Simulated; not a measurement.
# NbCrF6, PBE +U: a self-consistent calculation at fixed positions

Program: an electronic-structure code (development build), plane waves with its own PAW datasets. The cell is strained, with displaced atoms. It was generated, and needn't be a real material.

## Input

Lengths are in Å, energies in eV and positions fractional. Keys for the starting density, mixing and convergence are left out.

```yaml
crystal:
  lattice:
    - [0.017347, 5.581418, -0.010023]
    - [5.573843, 0.017347, 0.022704]
    - [2.778275, 2.807028, -4.274015]
  atoms:
    - { symbol: Nb, position: [0.012254, 0.001748, 0.998524], spin: 1.0 }
    - { symbol: Cr, position: [0.490507, 0.48594, 0.012568], spin: -3.0 }
    - { symbol: F, position: [0.249974, 0.233267, 0.003063] }
    - { symbol: F, position: [0.251799, 0.76227, 0.989881] }
    - { symbol: F, position: [0.762028, 0.756672, 0.999516] }
    - { symbol: F, position: [0.752589, 0.243228, 0.99942] }
    - { symbol: F, position: [0.206418, 0.198617, 0.575401] }
    - { symbol: F, position: [0.787803, 0.787393, 0.431753] }
kpoints:
  mp_grid: { grid: [4, 4, 4], shift: [0.0, 0.0, 0.5] }
magnetization:
  spin_polarized: true
scf:
  occupations: { method: fermi_dirac }
hamiltonian:
  pseudopotentials: { kind: paw }
  xc: pbe
  hubbard:
    projectors: all-electron-ortho-atomic
    sites:
      - { species: Cr, l: d, u: 4.98, j: 0.69 }
      - { species: Nb, l: d, u: 4.22, j: 0.45 }
basis:
  ecutwfc: 420
```

## Result

- Free energy: -12780.2159 eV per cell, -1597.5270 eV per atom (its zero depends on the PAW datasets)
- Energy extrapolated to zero smearing: -12780.2158 eV per cell
- Valence electrons: 69
- k-points at the start of the run: 32
- Spin: collinear
- Total spin moment of the cell: about -3.0 μB

Electrons near each atom are the smooth valence density's integral over a sphere (radii in Å: Nb 1.40, Cr 1.40, F 0.96). The spheres may overlap, only waves up to 11 Å⁻¹ are summed, and the values aren't ionic charges. The spin moments are the program's own, from other spheres that don't overlap.

| Atom | Electrons | Spin moment, μB |
|---|---|---|
| Nb 1 | 12.67 | 0.40 |
| Cr 2 | 13.13 | -3.10 |
| F 3 | 6.84 | 0.02 |
| F 4 | 6.83 | 0.02 |
| F 5 | 6.79 | 0.02 |
| F 6 | 6.80 | 0.01 |
| F 7 | 6.82 | -0.02 |
| F 8 | 6.79 | -0.02 |

Long-wave Fourier components of the smooth valence density, as its integral over the cell times exp(-iG·r), in electrons:

| h k l | d, Å | Re | Im |
|---|---|---|---|
| 0 1 0 | 4.688 | 3.21 | -0.89 |
| 1 0 1 | 4.683 | 1.16 | -0.39 |
| 1 0 0 | 4.668 | 1.67 | -1.27 |
| 0 1 1 | 4.654 | 1.30 | -0.05 |
| 0 0 1 | 4.280 | 33.6 | -0.20 |
| 1 1 1 | 3.956 | 31.2 | 0.78 |
| 1 -1 0 | 3.932 | 31.1 | -2.07 |
| 1 1 0 | 2.910 | 6.18 | -0.06 |
| 1 -1 1 | 2.908 | 5.90 | -2.13 |
| 1 1 2 | 2.901 | 5.50 | -0.08 |
| 1 -1 -1 | 2.884 | 5.64 | -0.33 |
| 2 0 1 | 2.791 | 4.46 | 0.43 |
| 0 2 1 | 2.787 | 4.50 | 0.92 |
| 0 1 -1 | 2.548 | -7.52 | -1.97 |

This state isn't known to be the ground state.
